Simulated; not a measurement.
# Dy2Te2Cu2, PBE: a self-consistent calculation at fixed positions

Program: an electronic-structure code (development build), plane waves with its own PAW datasets. The cell is a known structure type with other elements put in, at an estimated volume. It was generated, and needn't be a real material.

## Input

Lengths are in Å, energies in eV and positions fractional. Keys for the starting density, mixing and convergence are left out.

```yaml
crystal:
  lattice:
    - [3.8145624, 0.0, 0.0]
    - [0.0, 3.8145624, 0.0]
    - [0.0, 0.0, 9.80928674]
  atoms:
    - { symbol: Dy, position: [0.25, 0.25, 0.7238], spin: 5.0 }
    - { symbol: Dy, position: [0.75, 0.75, 0.2762], spin: -5.0 }
    - { symbol: Te, position: [0.25, 0.25, 0.1399], spin: 0.0 }
    - { symbol: Te, position: [0.75, 0.75, 0.8601], spin: 0.0 }
    - { symbol: Cu, position: [0.75, 0.25, 0.5], spin: 1.0 }
    - { symbol: Cu, position: [0.25, 0.75, 0.5], spin: -1.0 }
kpoints:
  mp_grid: { grid: [5, 5, 2], shift: [0.5, 0.5, 0.0] }
magnetization:
  spin_polarized: true
scf:
  occupations: { method: cold, width: 0.0169 }
hamiltonian:
  pseudopotentials: { kind: paw }
  xc: pbe
basis:
  ecutwfc: 420
```

## Result

- Free energy: -48424.1321 eV per cell, -8070.6887 eV per atom (its zero depends on the PAW datasets)
- Energy extrapolated to zero smearing: -48424.1317 eV per cell
- Valence electrons: 110
- k-points at the start of the run: 26 (the crystal's symmetry wasn't imposed)
- Spin: collinear
- Total spin moment of the cell: about 0.0 μB

Electrons near each atom are the smooth valence density's integral over a sphere (radii in Å: Dy 1.40, Te 1.40, Cu 1.40). The spheres may overlap, only waves up to 11 Å⁻¹ are summed, and the values aren't ionic charges. The spin moments are the program's own, from other spheres that don't overlap.

| Atom | Electrons | Spin moment, μB |
|---|---|---|
| Dy 1 | 17.88 | 4.69 |
| Dy 2 | 17.88 | -4.69 |
| Te 3 | 14.22 | -0.01 |
| Te 4 | 14.22 | 0.01 |
| Cu 5 | 18.45 | 0.00 |
| Cu 6 | 18.45 | 0.00 |

Long-wave Fourier components of the smooth valence density, as its integral over the cell times exp(-iG·r), in electrons:

| h k l | d, Å | Re | Im |
|---|---|---|---|
| 0 0 1 | 9.809 | -23.8 | 0.00 |
| 0 0 2 | 4.905 | -1.53 | 0.00 |
| 0 1 1 | 3.555 | 11.0 | 0.00 |
| 0 1 -1 | 3.555 | -11.0 | 0.00 |
| 1 0 1 | 3.555 | 11.0 | 0.00 |
| 1 0 -1 | 3.555 | -11.0 | 0.00 |
| 0 0 3 | 3.270 | -35.5 | 0.00 |
| 0 1 2 | 3.011 | -26.7 | 0.00 |
| 0 1 -2 | 3.011 | 26.7 | 0.00 |
| 1 0 2 | 3.011 | -26.7 | 0.00 |
| 1 0 -2 | 3.011 | 26.7 | 0.00 |
| 1 1 0 | 2.697 | -12.6 | 0.00 |
| 1 -1 0 | 2.697 | 12.6 | 0.00 |
| 1 1 1 | 2.601 | -33.6 | 0.00 |

This state isn't known to be the ground state. An open f shell has many self-consistent states, and a run often ends in a higher one.
